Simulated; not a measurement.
# Ga2N2CdTlS2, r2SCAN: a self-consistent calculation at fixed positions

Program: an electronic-structure code (development build), plane waves with its own PAW datasets. The cell is a stack of two films. It was generated, and needn't be a real material.

## Input

Lengths are in Å, energies in eV and positions fractional. Keys for the starting density, mixing and convergence are left out.

```yaml
crystal:
  lattice:
    - [3.424749, -0.003793, 0.043134]
    - [1.715658, -2.97569, -0.016786]
    - [0.15682, 0.161011, 12.719059]
  atoms:
    - { symbol: Ga, position: [0.938732, 0.54177, 0.283007] }
    - { symbol: Ga, position: [0.243316, 0.892117, 0.11222] }
    - { symbol: "N", position: [0.933141, 0.512925, 0.068794] }
    - { symbol: "N", position: [0.296924, 0.834327, 0.244926] }
    - { symbol: Cd, position: [0.762628, 0.164639, 0.441524] }
    - { symbol: Tl, position: [0.754873, 0.179127, 0.766463] }
    - { symbol: S, position: [0.095944, 0.509609, 0.59594] }
    - { symbol: S, position: [0.39753, 0.873176, 0.91294] }
kpoints:
  mp_grid: { grid: [6, 6, 2], shift: [0.0, 0.0, 0.5] }
magnetization:
  spin_polarized: false
scf:
  occupations: { method: fermi_dirac, width: 0.0835 }
  lower_state_search: "off"
hamiltonian:
  pseudopotentials: { kind: paw }
  xc: r2scan
total_charge: -1
basis:
  ecutwfc: 500
```

## Result

- Free energy: -29875.5557 eV per cell, -3734.4445 eV per atom (its zero depends on the PAW datasets)
- Energy extrapolated to zero smearing: -29875.5186 eV per cell
- Valence electrons: 82
- k-points at the start of the run: 36
- Spin: not polarised

Electrons near each atom are the smooth valence density's integral over a sphere (radii in Å: Ga 1.40, N 1.02, Cd 1.40, Tl 1.40, S 1.32). The spheres may overlap, only waves up to 11 Å⁻¹ are summed, and the values aren't ionic charges.

| Atom | Electrons |
|---|---|
| Ga 1 | 12.45 |
| Ga 2 | 13.15 |
| N 3 | 4.79 |
| N 4 | 5.15 |
| Cd 5 | 18.82 |
| Tl 6 | 11.36 |
| S 7 | 5.32 |
| S 8 | 5.29 |

Long-wave Fourier components of the smooth valence density, as its integral over the cell times exp(-iG·r), in electrons:

| h k l | d, Å | Re | Im |
|---|---|---|---|
| 0 0 1 | 12.713 | -5.06 | -15.9 |
| 0 0 2 | 6.356 | -3.66 | 3.45 |
| 0 0 3 | 4.238 | -7.87 | -15.4 |
| 0 0 4 | 3.178 | 4.39 | -1.62 |
| 0 1 0 | 2.973 | 5.54 | -4.39 |
| 1 1 0 | 2.971 | 12.0 | -3.89 |
| 1 0 0 | 2.964 | 12.3 | 9.64 |
| 0 1 -1 | 2.912 | -8.32 | 11.8 |
| 1 0 1 | 2.909 | -8.51 | -26.7 |
| 1 1 1 | 2.898 | -14.1 | -9.92 |
| 1 1 -1 | 2.887 | 3.09 | -18.7 |
| 0 1 1 | 2.879 | 11.4 | 18.9 |
| 1 0 -1 | 2.865 | 2.54 | -9.21 |
| 1 0 2 | 2.722 | -22.7 | 0.01 |

This state isn't known to be the ground state.
